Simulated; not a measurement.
# AgBi2Ti, PBE: a self-consistent calculation at fixed positions

Program: an electronic-structure code (development build), plane waves with its own PAW datasets. The cell is a known structure type with other elements put in, then strained and with its atoms displaced. It was generated, and needn't be a real material.

## Input

Lengths are in Å, energies in eV and positions fractional. Keys for the starting density, mixing and convergence are left out.

```yaml
crystal:
  lattice:
    - [4.214599, -0.02113, 0.026113]
    - [-0.02113, 4.196907, -0.014343]
    - [0.025546, -0.014032, 4.072287]
  atoms:
    - { symbol: Ag, position: [0.991718, 0.992046, 0.017704] }
    - { symbol: Bi, position: [0.999225, 0.505038, 0.520643] }
    - { symbol: Bi, position: [0.509547, 0.006002, 0.504497] }
    - { symbol: Ti, position: [0.499524, 0.508368, 0.996863] }
kpoints:
  mp_grid: { grid: [4, 4, 5], shift: [0.5, 0.5, 0.5] }
magnetization:
  spin_polarized: false
scf:
  occupations: { method: fermi_dirac }
  lower_state_search: "off"
hamiltonian:
  pseudopotentials: { kind: paw }
  xc: pbe
basis:
  ecutwfc: 420
```

## Result

- Free energy: -34880.4219 eV per cell, -8720.1055 eV per atom (its zero depends on the PAW datasets)
- Energy extrapolated to zero smearing: -34880.3732 eV per cell
- Valence electrons: 61
- k-points at the start of the run: 40
- Spin: not polarised

Electrons near each atom are the smooth valence density's integral over a sphere (radii in Å: Ag 1.40, Bi 1.40, Ti 1.40). The spheres may overlap, only waves up to 11 Å⁻¹ are summed, and the values aren't ionic charges.

| Atom | Electrons |
|---|---|
| Ag 1 | 18.38 |
| Bi 2 | 13.21 |
| Bi 3 | 13.21 |
| Ti 4 | 11.01 |

Long-wave Fourier components of the smooth valence density, as its integral over the cell times exp(-iG·r), in electrons:

| h k l | d, Å | Re | Im |
|---|---|---|---|
| 1 0 0 | 4.214 | 6.13 | 1.44 |
| 0 1 0 | 4.197 | 6.12 | 1.18 |
| 0 0 1 | 4.072 | 3.39 | 0.15 |
| 1 -1 0 | 2.989 | 4.11 | 0.32 |
| 1 1 0 | 2.959 | 4.09 | 1.88 |
| 1 0 1 | 2.947 | 5.28 | -0.64 |
| 0 1 -1 | 2.932 | 5.08 | 3.37 |
| 0 1 1 | 2.913 | 5.14 | -1.26 |
| 1 0 -1 | 2.910 | 5.14 | 0.89 |
| 1 -1 1 | 2.425 | 28.5 | -1.54 |
| 1 1 1 | 2.398 | 28.1 | -1.93 |
| 1 -1 -1 | 2.394 | 28.0 | 2.38 |
| 1 1 -1 | 2.389 | 27.8 | 1.96 |
| 2 0 0 | 2.107 | 23.6 | 0.43 |

This state isn't known to be the ground state.
